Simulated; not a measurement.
# Tb3NdCd2, PBE: a self-consistent calculation at fixed positions

Program: an electronic-structure code (development build), plane waves with its own PAW datasets. The cell is a known structure type with other elements put in, at an estimated volume. It was generated, and needn't be a real material.

## Input

Lengths are in Å, energies in eV and positions fractional. Keys for the starting density, mixing and convergence are left out.

```yaml
crystal:
  lattice:
    - [2.49821001, 4.32702416, 0.0]
    - [-2.49821001, 4.32702416, 0.0]
    - [0.0, 0.0, 7.95849957]
  atoms:
    - { symbol: Tb, position: [0.3333, 0.3334, 0.641], spin: 6, spin_axis: [0.0, 0.0, 1.0] }
    - { symbol: Tb, position: [0.6667, 0.6666, 0.359], spin: -6, spin_axis: [0.0, 0.0, 1.0] }
    - { symbol: Tb, position: [0.0, 0.0, 0.5], spin: 6, spin_axis: [0.0, 0.0, 1.0] }
    - { symbol: Nd, position: [0.0, 0.0, 0.0], spin: -3, spin_axis: [0.0, 0.0, 1.0] }
    - { symbol: Cd, position: [0.3333, 0.3334, 0.25062] }
    - { symbol: Cd, position: [0.6667, 0.6666, 0.74938] }
kpoints:
  mp_grid: { grid: [4, 4, 3], shift: [0.0, 0.0, 0.5] }
magnetization:
  noncollinear: true
  spin_orbit: false
scf:
  occupations: { method: fermi_dirac }
hamiltonian:
  pseudopotentials: { kind: paw }
  xc: pbe
basis:
  ecutwfc: 420
```

## Result

- Free energy: -53671.0807 eV per cell, -8945.1801 eV per atom (its zero depends on the PAW datasets)
- Energy extrapolated to zero smearing: -53670.6972 eV per cell
- Valence electrons: 111
- k-points at the start of the run: 17
- Spin: spinor wavefunctions
- Total spin moment of the cell: about (0.0, 0.0, 2.1) μB

Electrons near each atom are the smooth valence density's integral over a sphere (radii in Å: Tb 1.40, Nd 1.40, Cd 1.40). The spheres may overlap, only waves up to 11 Å⁻¹ are summed, and the values aren't ionic charges. The spin moments are the program's own, under a smooth weight round each atom that overlaps its neighbours', so an atom can show some of a neighbour's spin and they needn't add up to the total.

| Atom | Electrons | Spin moment (x, y, z), μB |
|---|---|---|
| Tb 1 | 16.91 | 0.00, 0.00, 5.65 |
| Tb 2 | 16.91 | 0.00, 0.00, -5.65 |
| Tb 3 | 16.98 | 0.00, 0.00, 5.66 |
| Nd 4 | 11.44 | 0.00, 0.00, -3.26 |
| Cd 5 | 18.89 | 0.00, 0.00, -0.02 |
| Cd 6 | 18.89 | 0.00, 0.00, -0.02 |

Long-wave Fourier components of the smooth valence density, as its integral over the cell times exp(-iG·r), in electrons:

| h k l | d, Å | Re | Im |
|---|---|---|---|
| 0 0 1 | 7.958 | -27.3 | 0.00 |
| 0 1 0 | 4.327 | -6.97 | 0.00 |
| 1 0 0 | 4.327 | -6.94 | 0.00 |
| 1 1 0 | 4.327 | -6.94 | 0.00 |
| 0 0 2 | 3.979 | -14.4 | -0.01 |
| 0 1 1 | 3.801 | -5.16 | 0.01 |
| 0 1 -1 | 3.801 | 12.2 | 0.00 |
| 1 0 1 | 3.801 | -5.17 | 0.01 |
| 1 0 -1 | 3.801 | 12.2 | 0.00 |
| 1 1 1 | 3.801 | 12.2 | 0.00 |
| 1 1 -1 | 3.801 | -5.17 | -0.01 |
| 0 1 2 | 2.929 | 14.1 | -0.01 |
| 0 1 -2 | 2.929 | 52.1 | -0.01 |
| 1 0 2 | 2.929 | 14.0 | -0.01 |

This state isn't known to be the ground state. An open f shell has many self-consistent states, and a run often ends in a higher one.
